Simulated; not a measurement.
# Sb4V2, a composed functional: a self-consistent calculation at fixed positions

Program: an electronic-structure code (development build), plane waves with its own PAW datasets. The cell matches entry 8100157 of the Crystallography Open Database, at 1.026 times its volume per atom.

## Input

Lengths are in Å, energies in eV and positions fractional. Keys for the starting density, mixing and convergence are left out.

```yaml
crystal:
  lattice:
    - [-3.3052262, 3.3052262, 2.84266197]
    - [3.3052262, -3.3052262, 2.84266197]
    - [3.3052262, 3.3052262, -2.84266197]
  atoms:
    - { symbol: Sb, position: [0.65568, 0.15568, 0.81136], spin: 0.0 }
    - { symbol: Sb, position: [0.15568, 0.34432, 0.5], spin: 0.0 }
    - { symbol: Sb, position: [0.34432, 0.84432, 0.18864], spin: 0.0 }
    - { symbol: Sb, position: [0.84432, 0.65568, 0.5], spin: 0.0 }
    - { symbol: V, position: [0.25, 0.25, 0.0], spin: 2.0 }
    - { symbol: V, position: [0.75, 0.75, 0.0], spin: 2.0 }
kpoints:
  mp_grid: { grid: [4, 4, 4], shift: [0, 0, 0] }
magnetization:
  spin_polarized: true
scf:
  occupations: { method: gaussian, width: 0.0589 }
hamiltonian:
  pseudopotentials: { kind: paw }
  xc:
    exchange: hjs_pbesol
    correlation: pbesol
    exx: { coeff: 0.177, omega: 0.257 }
basis:
  ecutwfc: 420
```

## Result

- Free energy: -31483.2577 eV per cell, -5247.2096 eV per atom (its zero depends on the PAW datasets)
- Energy extrapolated to zero smearing: -31483.2566 eV per cell
- Valence electrons: 86
- k-points at the start of the run: 13
- Spin: collinear
- Total spin moment of the cell: about 0.0 μB

Electrons near each atom are the smooth valence density's integral over a sphere (radii in Å: Sb 1.40, V 1.40). The spheres may overlap, only waves up to 11 Å⁻¹ are summed, and the values aren't ionic charges. The spin moments are the program's own, from other spheres that don't overlap.

| Atom | Electrons | Spin moment, μB |
|---|---|---|
| Sb 1 | 13.15 | 0.00 |
| Sb 2 | 13.15 | 0.00 |
| Sb 3 | 13.15 | 0.00 |
| Sb 4 | 13.15 | 0.00 |
| V 5 | 12.11 | 1.55 |
| V 6 | 12.11 | -1.55 |

Long-wave Fourier components of the smooth valence density, as its integral over the cell times exp(-iG·r), in electrons:

| h k l | d, Å | Re | Im |
|---|---|---|---|
| 0 0 1 | 4.674 | 6.58 | 0.00 |
| 1 -1 0 | 4.674 | 6.58 | 0.00 |
| 1 -1 1 | 3.305 | 3.44 | 0.00 |
| 1 -1 -1 | 3.305 | 3.44 | 0.00 |
| 1 1 -1 | 2.843 | 17.8 | 0.00 |
| 0 1 1 | 2.623 | 24.2 | 0.00 |
| 0 1 -2 | 2.623 | -24.2 | 0.00 |
| 1 0 1 | 2.623 | -24.2 | 0.00 |
| 1 0 -2 | 2.623 | 24.2 | 0.00 |
| 1 -2 0 | 2.623 | -24.2 | 0.00 |
| 1 -2 1 | 2.623 | 24.2 | 0.00 |
| 2 -1 0 | 2.623 | 24.2 | 0.00 |
| 2 -1 -1 | 2.623 | -24.2 | 0.00 |
| 0 2 -1 | 2.429 | -23.0 | 0.00 |

This state isn't known to be the ground state.
